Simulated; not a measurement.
# As4Nd2Ni4, PBE: a self-consistent calculation at fixed positions

Program: an electronic-structure code (development build), plane waves with its own PAW datasets. The cell matches entry 1540174 of the Crystallography Open Database, at 1.043 times its volume per atom.

## Input

Lengths are in Å, energies in eV and positions fractional. Keys for the starting density, mixing and convergence are left out.

```yaml
crystal:
  lattice:
    - [4.10415122, 0.0, 0.0]
    - [0.0, 4.10415122, 0.0]
    - [0.0, 0.0, 9.99924166]
  atoms:
    - { symbol: As, position: [0.75, 0.25, 0.5] }
    - { symbol: As, position: [0.25, 0.75, 0.5] }
    - { symbol: As, position: [0.25, 0.25, 0.8764] }
    - { symbol: As, position: [0.75, 0.75, 0.1236] }
    - { symbol: Nd, position: [0.25, 0.25, 0.2423], spin: 3.0 }
    - { symbol: Nd, position: [0.75, 0.75, 0.7577], spin: -3.0 }
    - { symbol: Ni, position: [0.75, 0.25, 0.0], spin: 2.0 }
    - { symbol: Ni, position: [0.25, 0.75, 0.0], spin: -2.0 }
    - { symbol: Ni, position: [0.25, 0.25, 0.6261], spin: 2.0 }
    - { symbol: Ni, position: [0.75, 0.75, 0.3739], spin: -2.0 }
kpoints:
  mp_grid: { grid: [5, 5, 2], shift: [0.0, 0.0, 0.0] }
magnetization:
  spin_polarized: true
scf:
  occupations: { method: fermi_dirac }
hamiltonian:
  pseudopotentials: { kind: paw }
  xc: pbe
basis:
  ecutwfc: 420
```

## Result

- Free energy: -57453.4540 eV per cell, -5745.3454 eV per atom (its zero depends on the PAW datasets)
- Energy extrapolated to zero smearing: -57453.2876 eV per cell
- Valence electrons: 160
- k-points at the start of the run: 26 (the crystal's symmetry wasn't imposed)
- Spin: collinear
- Total spin moment of the cell: about 0.0 μB

Electrons near each atom are the smooth valence density's integral over a sphere (radii in Å: As 1.40, Nd 1.40, Ni 1.38). The spheres may overlap, only waves up to 11 Å⁻¹ are summed, and the values aren't ionic charges. The spin moments are the program's own, from other spheres that don't overlap.

| Atom | Electrons | Spin moment, μB |
|---|---|---|
| As 1 | 14.29 | 0.00 |
| As 2 | 14.29 | 0.00 |
| As 3 | 14.38 | 0.02 |
| As 4 | 14.38 | -0.02 |
| Nd 5 | 11.63 | 3.23 |
| Nd 6 | 11.63 | -3.23 |
| Ni 7 | 17.87 | 0.00 |
| Ni 8 | 17.87 | 0.00 |
| Ni 9 | 17.96 | 0.03 |
| Ni 10 | 17.96 | -0.03 |

Long-wave Fourier components of the smooth valence density, as its integral over the cell times exp(-iG·r), in electrons:

| h k l | d, Å | Re | Im |
|---|---|---|---|
| 0 0 1 | 9.999 | 3.46 | 0.00 |
| 0 0 2 | 5.000 | 37.2 | 0.00 |
| 0 1 1 | 3.797 | 20.7 | 0.00 |
| 0 1 -1 | 3.797 | -20.7 | 0.00 |
| 1 0 1 | 3.797 | 20.7 | 0.00 |
| 1 0 -1 | 3.797 | -20.7 | 0.00 |
| 0 0 3 | 3.333 | 10.8 | 0.00 |
| 0 1 2 | 3.172 | -8.56 | 0.00 |
| 0 1 -2 | 3.172 | 8.56 | 0.00 |
| 1 0 2 | 3.172 | -8.56 | 0.00 |
| 1 0 -2 | 3.172 | 8.55 | 0.00 |
| 1 1 0 | 2.902 | -12.5 | 0.00 |
| 1 -1 0 | 2.902 | 12.5 | 0.00 |
| 1 1 1 | 2.787 | 11.4 | 0.00 |

This state isn't known to be the ground state. An open f shell has many self-consistent states, and a run often ends in a higher one.
